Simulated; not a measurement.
# Am2Br2O2, PBE: a self-consistent calculation at fixed positions

Program: an electronic-structure code (development build), plane waves with its own PAW datasets. The cell matches entry 1530991 of the Crystallography Open Database, at 1.000 times its volume per atom.

## Input

Lengths are in Å, energies in eV and positions fractional. Keys for the starting density, mixing and convergence are left out.

```yaml
crystal:
  lattice:
    - [3.982271, 0.0, 0.0]
    - [0.0, 3.982271, 0.0]
    - [0.0, 0.0, 7.644521]
  atoms:
    - { symbol: Am, position: [0.0, 0.5, 0.1789] }
    - { symbol: Am, position: [0.5, 0.0, 0.8211] }
    - { symbol: Br, position: [0.0, 0.5, 0.6183] }
    - { symbol: Br, position: [0.5, 0.0, 0.3817] }
    - { symbol: O, position: [0.0, 0.0, 0.0] }
    - { symbol: O, position: [0.5, 0.5, 0.0] }
kpoints:
  mp_grid: { grid: [5, 5, 3], shift: [0.0, 0.0, 0.0] }
magnetization:
  spin_polarized: false
scf:
  occupations: { method: fermi_dirac }
  lower_state_search: "off"
hamiltonian:
  pseudopotentials: { kind: paw }
  xc: pbe
basis:
  ecutwfc: 420
```

## Result

- Free energy: -37933.0616 eV per cell, -6322.1769 eV per atom (its zero depends on the PAW datasets)
- Energy extrapolated to zero smearing: -37932.4261 eV per cell
- Valence electrons: 60
- k-points at the start of the run: 12
- Spin: not polarised

Electrons near each atom are the smooth valence density's integral over a sphere (radii in Å: Am 1.40, Br 1.40, O 0.95). The spheres may overlap, only waves up to 11 Å⁻¹ are summed, and the values aren't ionic charges.

| Atom | Electrons |
|---|---|
| Am 1 | 14.27 |
| Am 2 | 14.27 |
| Br 3 | 6.11 |
| Br 4 | 6.11 |
| O 5 | 5.62 |
| O 6 | 5.62 |

Long-wave Fourier components of the smooth valence density, as the integral over the cell of the density times exp(-iG·r), in electrons:

| h k l | d, Å | Re | Im |
|---|---|---|---|
| 0 0 1 | 7.644 | 15.5 | 0.00 |
| 0 0 2 | 3.822 | -2.62 | 0.00 |
| 0 1 1 | 3.532 | 0.00 | 13.2 |
| 0 1 -1 | 3.532 | 0.00 | -13.2 |
| 1 0 1 | 3.532 | 0.00 | -13.2 |
| 1 0 -1 | 3.532 | 0.00 | 13.2 |
| 1 1 0 | 2.816 | -12.4 | 0.00 |
| 1 -1 0 | 2.816 | -12.4 | 0.00 |
| 0 1 2 | 2.758 | 0.00 | 17.0 |
| 0 1 -2 | 2.758 | 0.00 | -17.0 |
| 1 0 2 | 2.758 | 0.00 | -17.0 |
| 1 0 -2 | 2.758 | 0.00 | 17.0 |
| 1 1 1 | 2.642 | 5.05 | 0.00 |
| 1 1 -1 | 2.642 | 5.05 | 0.00 |

This state isn't known to be the ground state.
